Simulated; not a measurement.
# Sr3P2O8, a composed functional: a self-consistent calculation at fixed positions

Program: an electronic-structure code (development build), plane waves with its own PAW datasets. The cell is a slab in vacuum. It was generated, and needn't be a real material.

## Input

Lengths are in Å, energies in eV and positions fractional. Keys for the starting density, mixing and convergence are left out.

```yaml
crystal:
  lattice:
    - [5.290662, 0.0, 0.0]
    - [-2.647291, 6.675128, 0.0]
    - [0.0, 0.0, 11.555315]
  atoms:
    - { symbol: Sr, position: [0.019056, 0.985586, 0.031906] }
    - { symbol: Sr, position: [0.182901, 0.234536, 0.354897] }
    - { symbol: Sr, position: [0.338956, 0.561015, 0.125999] }
    - { symbol: P, position: [0.890787, 0.665226, 0.256658] }
    - { symbol: P, position: [0.627741, 0.139528, 0.192839] }
    - { symbol: O, position: [0.004357, 0.917733, 0.30156] }
    - { symbol: O, position: [0.484255, 0.913932, 0.154392] }
    - { symbol: O, position: [0.586523, 0.56364, 0.316611] }
    - { symbol: O, position: [0.066642, 0.566812, 0.312628] }
    - { symbol: O, position: [0.881521, 0.658602, 0.137244] }
    - { symbol: O, position: [0.897522, 0.218925, 0.154756] }
    - { symbol: O, position: [0.634398, 0.162721, 0.339101] }
    - { symbol: O, position: [0.445309, 0.237014, 0.154682] }
kpoints:
  mp_grid: { grid: [4, 3, 1], shift: [0.5, 0.5, 0.0] }
magnetization:
  spin_polarized: false
scf:
  occupations: { method: fermi_dirac, width: 0.0986 }
  lower_state_search: "off"
hamiltonian:
  pseudopotentials: { kind: paw }
  xc:
    exchange: { pbe: { weight: 1.0, kappa: 1.241, mu: 0.2224 } }
    correlation: { pbe: { weight: 1.0, beta: 0.0323 } }
basis:
  ecutwfc: 420
```

## Result

- Free energy: -16799.4153 eV per cell, -1292.2627 eV per atom (its zero depends on the PAW datasets)
- Energy extrapolated to zero smearing: -16799.3463 eV per cell
- Valence electrons: 88
- k-points at the start of the run: 6
- Spin: not polarised

Electrons near each atom are the smooth valence density's integral over a sphere (radii in Å: Sr 1.40, P 1.39, O 0.95). The spheres may overlap, only waves up to 11 Å⁻¹ are summed, and the values aren't ionic charges.

| Atom | Electrons |
|---|---|
| Sr 1 | 7.98 |
| Sr 2 | 8.09 |
| Sr 3 | 8.08 |
| P 4 | 9.51 |
| P 5 | 10.24 |
| O 6 | 5.69 |
| O 7 | 5.85 |
| O 8 | 5.75 |
| O 9 | 5.90 |
| O 10 | 6.10 |
| O 11 | 6.09 |
| O 12 | 5.70 |
| O 13 | 6.01 |

Long-wave Fourier components of the smooth valence density, as its integral over the cell times exp(-iG·r), in electrons:

| h k l | d, Å | Re | Im |
|---|---|---|---|
| 0 0 1 | 11.555 | 15.1 | -65.9 |
| 0 1 0 | 6.675 | 2.66 | -4.85 |
| 0 1 1 | 5.780 | 1.56 | 6.31 |
| 0 1 -1 | 5.780 | 9.29 | 2.43 |
| 0 0 2 | 5.778 | -23.3 | -9.89 |
| 1 -1 0 | 4.919 | 6.08 | -3.72 |
| 1 0 0 | 4.918 | 6.03 | 0.38 |
| 1 -1 1 | 4.526 | -2.62 | 0.72 |
| 1 -1 -1 | 4.526 | 4.39 | 1.91 |
| 1 0 1 | 4.525 | 2.81 | -1.58 |
| 1 0 -1 | 4.525 | -1.20 | 1.66 |
| 0 1 2 | 4.369 | 9.97 | -1.15 |
| 0 1 -2 | 4.369 | 2.08 | 2.34 |
| 0 0 3 | 3.852 | 4.04 | -7.29 |

This state isn't known to be the ground state.
